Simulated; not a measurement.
# Ce2Si2Os2, a composed functional: a self-consistent calculation at fixed positions

Program: an electronic-structure code (development build), plane waves with its own PAW datasets. The cell is a slab in vacuum. It was generated, and needn't be a real material.

## Input

Lengths are in Å, energies in eV and positions fractional. Keys for the starting density, mixing and convergence are left out.

```yaml
crystal:
  lattice:
    - [4.257877, 0.0, 0.0]
    - [0.094318, -4.34397, 0.0]
    - [0.0, 0.0, 22.49170636]
  atoms:
    - { symbol: Ce, position: [0.270558, 0.25559, 0.45375785] }
    - { symbol: Ce, position: [0.701378, 0.676222, 0.37791708] }
    - { symbol: Si, position: [0.265672, 0.292353, 0.62208292] }
    - { symbol: Si, position: [0.710163, 0.694244, 0.5051864] }
    - { symbol: Os, position: [0.234356, 0.677175, 0.5699041] }
    - { symbol: Os, position: [0.689512, 0.283767, 0.58338032] }
kpoints:
  mp_grid: { grid: [4, 4, 1], shift: [0.5, 0.0, 0.0] }
magnetization:
  spin_polarized: false
scf:
  occupations: { method: fermi_dirac, width: 0.012 }
  lower_state_search: "off"
hamiltonian:
  pseudopotentials: { kind: paw }
  xc:
    exchange: { pbe: { weight: 1.0, kappa: 0.667, mu: 0.1867 } }
    correlation: { pbe: { weight: 1.0, beta: 0.0768 } }
efield:
  axis: 3
  dipole_correction: true
  amplitude: 0.039
basis:
  ecutwfc: 420
```

## Result

- Free energy: -36970.1711 eV per cell, -6161.6952 eV per atom (its zero depends on the PAW datasets)
- Energy extrapolated to zero smearing: -36970.1658 eV per cell
- Valence electrons: 64
- k-points at the start of the run: 8
- Spin: not polarised

Electrons near each atom are the smooth valence density's integral over a sphere (radii in Å: Ce 1.40, Si 1.40, Os 1.40). The spheres may overlap, only waves up to 11 Å⁻¹ are summed, and the values aren't ionic charges.

| Atom | Electrons |
|---|---|
| Ce 1 | 9.35 |
| Ce 2 | 9.36 |
| Si 3 | 4.80 |
| Si 4 | 3.49 |
| Os 5 | 15.03 |
| Os 6 | 15.03 |

Long-wave Fourier components of the smooth valence density, as its integral over the cell times exp(-iG·r), in electrons:

| h k l | d, Å | Re | Im |
|---|---|---|---|
| 0 0 1 | 22.492 | -54.5 | 5.99 |
| 0 0 2 | 11.246 | 31.0 | -11.8 |
| 0 0 3 | 7.497 | -4.55 | 16.0 |
| 0 0 4 | 5.623 | -14.6 | -16.6 |
| 0 0 5 | 4.498 | 22.4 | 12.2 |
| 0 1 0 | 4.344 | -12.8 | -1.85 |
| 0 1 1 | 4.265 | 15.6 | 0.45 |
| 0 1 -1 | 4.265 | 5.92 | 3.83 |
| 1 0 0 | 4.257 | -7.16 | -1.15 |
| 1 0 1 | 4.183 | 9.22 | 2.27 |
| 1 0 -1 | 4.183 | 2.61 | 2.64 |
| 0 1 2 | 4.052 | -11.5 | 0.89 |
| 0 1 -2 | 4.052 | 0.12 | -6.13 |
| 1 0 2 | 3.981 | -6.78 | -4.78 |

This state isn't known to be the ground state.
